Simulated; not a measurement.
# AsY, PBE with spin-orbit coupling: a self-consistent calculation at fixed positions

Program: an electronic-structure code (development build), plane waves with its own PAW datasets. The cell is a known structure type with other elements put in, at an estimated volume. It was generated, and needn't be a real material.

## Input

Lengths are in Å, energies in eV and positions fractional. Keys for the starting density, mixing and convergence are left out.

```yaml
crystal:
  lattice:
    - [0.0, 2.926057, 2.926057]
    - [2.926057, 0.0, 2.926057]
    - [2.926057, 2.926057, 0.0]
  atoms:
    - { symbol: As, position: [0.0, 0.0, 0.0] }
    - { symbol: "Y", position: [0.5, 0.5, 0.5] }
kpoints:
  mp_grid: { grid: [5, 5, 5], shift: [0.0, 0.0, 0.0] }
magnetization:
  noncollinear: true
  spin_orbit: true
scf:
  occupations: { method: gaussian, width: 0.1454 }
hamiltonian:
  pseudopotentials: { kind: paw_fr }
  xc: pbe
basis:
  ecutwfc: 420
```

## Result

- Free energy: -8708.7831 eV per cell, -4354.3915 eV per atom (its zero depends on the PAW datasets)
- Energy extrapolated to zero smearing: -8708.7803 eV per cell
- Valence electrons: 26
- k-points at the start of the run: 10
- Spin: spinor wavefunctions, with every site's spin moment under 0.01 μB

Electrons near each atom are the smooth valence density's integral over a sphere (radii in Å: As 1.40, Y 1.40). The spheres may overlap, only waves up to 11 Å⁻¹ are summed, and the values aren't ionic charges.

| Atom | Electrons |
|---|---|
| As 1 | 14.23 |
| Y 2 | 8.84 |

Long-wave Fourier components of the smooth valence density, as its integral over the cell times exp(-iG·r), in electrons:

| h k l | d, Å | Re | Im |
|---|---|---|---|
| 0 0 1 | 3.379 | 4.99 | 0.00 |
| 0 1 0 | 3.379 | 4.99 | 0.00 |
| 1 0 0 | 3.379 | 4.99 | 0.00 |
| 1 1 1 | 3.379 | 4.99 | 0.00 |
| 0 1 1 | 2.926 | 15.0 | 0.00 |
| 1 0 1 | 2.926 | 15.0 | 0.00 |
| 1 1 0 | 2.926 | 15.0 | 0.00 |
| 1 2 1 | 2.069 | 10.4 | 0.00 |
| 2 1 1 | 2.069 | 10.4 | 0.00 |
| 0 1 -1 | 2.069 | 10.4 | 0.00 |
| 1 0 -1 | 2.069 | 10.4 | 0.00 |
| 1 1 2 | 2.069 | 10.4 | 0.00 |
| 1 -1 0 | 2.069 | 10.4 | 0.00 |
| 1 1 -1 | 1.764 | 4.01 | 0.00 |

This state isn't known to be the ground state.
